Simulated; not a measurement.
# RbCd4As3, revPBE: a self-consistent calculation at fixed positions

Program: an electronic-structure code (development build), plane waves with its own PAW datasets. The cell is strained, with displaced atoms. It was generated, and needn't be a real material.

## Input

Lengths are in Å, energies in eV and positions fractional. Keys for the starting density, mixing and convergence are left out.

```yaml
crystal:
  lattice:
    - [4.29152, -0.01252, -0.029239]
    - [-2.156602, 3.777109, -0.021944]
    - [-2.229836, 1.147026, 12.097582]
  atoms:
    - { symbol: Rb, position: [0.518408, 0.471345, 0.515916] }
    - { symbol: Cd, position: [0.101197, 0.911507, 0.252593] }
    - { symbol: Cd, position: [0.878391, 0.058464, 0.737138] }
    - { symbol: Cd, position: [0.284223, 0.707583, 0.916951] }
    - { symbol: Cd, position: [0.763536, 0.327147, 0.093903] }
    - { symbol: As, position: [0.25166, 0.770237, 0.707003] }
    - { symbol: As, position: [0.753949, 0.236226, 0.312662] }
    - { symbol: As, position: [0.020363, 0.015701, 0.002543] }
kpoints:
  mp_grid: { grid: [5, 5, 2], shift: [0.0, 0.5, 0.5] }
magnetization:
  spin_polarized: false
scf:
  occupations: { method: fermi_dirac }
  lower_state_search: "off"
hamiltonian:
  pseudopotentials: { kind: paw }
  xc: revpbe
basis:
  ecutwfc: 420
```

## Result

- Free energy: -50894.8262 eV per cell, -6361.8533 eV per atom (its zero depends on the PAW datasets)
- Energy extrapolated to zero smearing: -50894.8191 eV per cell
- Valence electrons: 134
- k-points at the start of the run: 25
- Spin: not polarised

Electrons near each atom are the smooth valence density's integral over a sphere (radii in Å: Rb 1.40, Cd 1.40, As 1.40). The spheres may overlap, only waves up to 11 Å⁻¹ are summed, and the values aren't ionic charges.

| Atom | Electrons |
|---|---|
| Rb 1 | 7.50 |
| Cd 2 | 18.88 |
| Cd 3 | 18.97 |
| Cd 4 | 18.86 |
| Cd 5 | 18.81 |
| As 6 | 14.39 |
| As 7 | 14.21 |
| As 8 | 14.22 |

Long-wave Fourier components of the smooth valence density, as its integral over the cell times exp(-iG·r), in electrons:

| h k l | d, Å | Re | Im |
|---|---|---|---|
| 0 0 1 | 12.093 | 27.8 | -0.02 |
| 0 0 2 | 6.046 | -20.5 | -2.56 |
| 0 0 3 | 4.031 | 27.8 | -1.81 |
| 0 1 0 | 3.758 | 24.7 | 1.67 |
| 1 -1 -1 | 3.720 | 21.9 | -0.36 |
| 1 0 0 | 3.693 | 27.4 | 0.90 |
| 0 1 1 | 3.677 | -17.6 | 5.92 |
| 1 -1 0 | 3.661 | -21.5 | -1.16 |
| 1 0 -1 | 3.659 | -4.26 | 0.33 |
| 0 1 -1 | 3.506 | 26.9 | 0.01 |
| 1 -1 -2 | 3.460 | 19.9 | 3.24 |
| 1 0 1 | 3.416 | 29.9 | -8.66 |
| 1 0 -2 | 3.339 | -30.9 | 2.16 |
| 1 -1 1 | 3.321 | -39.5 | 2.82 |

This state isn't known to be the ground state.
